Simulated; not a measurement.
# Pd3S8P2, PBE: a self-consistent calculation at fixed positions

Program: an electronic-structure code (development build), plane waves with its own PAW datasets. The cell is strained, with displaced atoms. It was generated, and needn't be a real material.

## Input

Lengths are in Å, energies in eV and positions fractional. Keys for the starting density, mixing and convergence are left out.

```yaml
crystal:
  lattice:
    - [6.7879, 0.215187, -0.083038]
    - [-3.207592, 5.805615, -0.052965]
    - [-0.087933, -0.115533, 7.433609]
  atoms:
    - { symbol: Pd, position: [0.525234, 0.984253, 0.004113] }
    - { symbol: Pd, position: [0.010519, 0.504048, 0.016745] }
    - { symbol: Pd, position: [0.496849, 0.484162, 0.981658] }
    - { symbol: S, position: [0.134612, 0.80713, 0.136218] }
    - { symbol: S, position: [0.130215, 0.319187, 0.179905] }
    - { symbol: S, position: [0.645666, 0.839449, 0.174945] }
    - { symbol: S, position: [0.821908, 0.209829, 0.841834] }
    - { symbol: S, position: [0.332669, 0.163707, 0.80989] }
    - { symbol: S, position: [0.830644, 0.669304, 0.824263] }
    - { symbol: P, position: [0.290987, 0.649408, 0.33924] }
    - { symbol: P, position: [0.67682, 0.28541, 0.704041] }
    - { symbol: S, position: [0.350141, 0.675531, 0.593987] }
    - { symbol: S, position: [0.659722, 0.355177, 0.414987] }
kpoints:
  mp_grid: { grid: [3, 3, 3], shift: [0.0, 0.0, 0.0] }
magnetization:
  spin_polarized: false
scf:
  occupations: { method: fermi_dirac }
  lower_state_search: "off"
hamiltonian:
  pseudopotentials: { kind: paw }
  xc: pbe
basis:
  ecutwfc: 420
```

## Result

- Free energy: -29641.5311 eV per cell, -2280.1178 eV per atom (its zero depends on the PAW datasets)
- Energy extrapolated to zero smearing: -29641.5203 eV per cell
- Valence electrons: 112
- k-points at the start of the run: 14
- Spin: not polarised

Electrons near each atom are the smooth valence density's integral over a sphere (radii in Å: Pd 1.40, S 1.32, P 1.39). The spheres may overlap, only waves up to 11 Å⁻¹ are summed, and the values aren't ionic charges.

| Atom | Electrons |
|---|---|
| Pd 1 | 17.73 |
| Pd 2 | 18.20 |
| Pd 3 | 17.33 |
| S 4 | 5.69 |
| S 5 | 5.46 |
| S 6 | 5.67 |
| S 7 | 6.37 |
| S 8 | 5.37 |
| S 9 | 5.27 |
| P 10 | 4.92 |
| P 11 | 5.72 |
| S 12 | 5.43 |
| S 13 | 5.12 |

Long-wave Fourier components of the smooth valence density, as its integral over the cell times exp(-iG·r), in electrons:

| h k l | d, Å | Re | Im |
|---|---|---|---|
| 0 0 1 | 7.429 | 52.2 | 0.98 |
| 1 0 0 | 6.043 | -18.4 | 2.19 |
| 0 1 0 | 5.902 | -20.5 | -0.11 |
| 1 -1 0 | 5.724 | -21.7 | 3.15 |
| 1 0 -1 | 4.772 | -0.01 | 6.98 |
| 0 1 -1 | 4.691 | -15.6 | 0.24 |
| 1 0 1 | 4.608 | -13.4 | -2.56 |
| 0 1 1 | 4.554 | -0.53 | 0.49 |
| 1 -1 -1 | 4.544 | -18.2 | -0.27 |
| 1 -1 1 | 4.525 | -1.21 | 4.94 |
| 0 0 2 | 3.715 | 28.8 | -0.28 |
| 1 1 0 | 3.499 | -8.85 | 3.18 |
| 2 -1 0 | 3.388 | -9.67 | -4.48 |
| 1 -2 0 | 3.314 | -7.43 | 5.00 |

This state isn't known to be the ground state.
